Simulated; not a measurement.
# S4Ho2Li2, r2SCAN: a self-consistent calculation at fixed positions

Program: an electronic-structure code (development build), plane waves with its own PAW datasets. The cell is a known structure type with other elements put in, at an estimated volume. It was generated, and needn't be a real material.

## Input

Lengths are in Å, energies in eV and positions fractional. Keys for the starting density, mixing and convergence are left out.

```yaml
crystal:
  lattice:
    - [1.66792382, 2.88892611, 0.0]
    - [-1.66792382, 2.88892611, 0.0]
    - [0.0, 0.0, 14.38992733]
  atoms:
    - { symbol: S, position: [0.3333, 0.3334, 0.142], spin: 0.0 }
    - { symbol: S, position: [0.6666, 0.6667, 0.642], spin: 0.0 }
    - { symbol: S, position: [0.3333, 0.3334, 0.358], spin: 0.0 }
    - { symbol: S, position: [0.6667, 0.6667, 0.858], spin: 0.0 }
    - { symbol: Ho, position: [0.0, 0.0, 0.25], spin: 4.0 }
    - { symbol: Ho, position: [0.0, 0.0, 0.75], spin: -4.0 }
    - { symbol: Li, position: [0.0, 0.0, 0.0], spin: 0.0 }
    - { symbol: Li, position: [0.0, 0.0, 0.5], spin: 0.0 }
kpoints:
  mp_grid: { grid: [6, 6, 2], shift: [0.0, 0.0, 0.0] }
magnetization:
  spin_polarized: true
scf:
  occupations: { method: fermi_dirac, width: 0.0109 }
hamiltonian:
  pseudopotentials: { kind: paw }
  xc: r2scan
basis:
  ecutwfc: 500
```

## Result

- Free energy: -26708.4828 eV per cell, -3338.5604 eV per atom (its zero depends on the PAW datasets)
- Energy extrapolated to zero smearing: -26708.4828 eV per cell
- Valence electrons: 72
- k-points at the start of the run: 40 (the crystal's symmetry wasn't imposed)
- Spin: collinear
- Total spin moment of the cell: about 0.0 μB

Electrons near each atom are the smooth valence density's integral over a sphere (radii in Å: S 1.32, Ho 1.40, Li 1.40). The spheres may overlap, only waves up to 11 Å⁻¹ are summed, and the values aren't ionic charges. The spin moments are the program's own, from other spheres that don't overlap.

| Atom | Electrons | Spin moment, μB |
|---|---|---|
| S 1 | 5.68 | 0.00 |
| S 2 | 5.68 | 0.00 |
| S 3 | 5.68 | 0.01 |
| S 4 | 5.68 | -0.01 |
| Ho 5 | 19.43 | 3.93 |
| Ho 6 | 19.43 | -3.93 |
| Li 7 | 2.43 | 0.00 |
| Li 8 | 2.43 | 0.00 |

Long-wave Fourier components of the smooth valence density, as the integral over the cell of the density times exp(-iG·r), in electrons:

| h k l | d, Å | Re | Im |
|---|---|---|---|
| 0 0 2 | 7.195 | -37.4 | 0.00 |
| 0 0 4 | 3.598 | 21.1 | -0.01 |
| 0 1 0 | 2.889 | 24.8 | 0.00 |
| 1 0 0 | 2.889 | 24.8 | 0.00 |
| 1 1 0 | 2.889 | 24.8 | 0.00 |
| 0 1 1 | 2.832 | -6.71 | 0.01 |
| 0 1 -1 | 2.832 | 6.71 | 0.00 |
| 1 0 1 | 2.832 | -6.71 | 0.00 |
| 1 0 -1 | 2.832 | 6.71 | 0.01 |
| 1 1 1 | 2.832 | 6.71 | 0.00 |
| 1 1 -1 | 2.832 | -6.71 | 0.00 |
| 0 1 2 | 2.681 | -20.4 | 0.01 |
| 0 1 -2 | 2.681 | -20.4 | -0.01 |
| 1 0 2 | 2.681 | -20.4 | 0.01 |

This state isn't known to be the ground state. An open f shell has many self-consistent states, and a run often ends in a higher one.
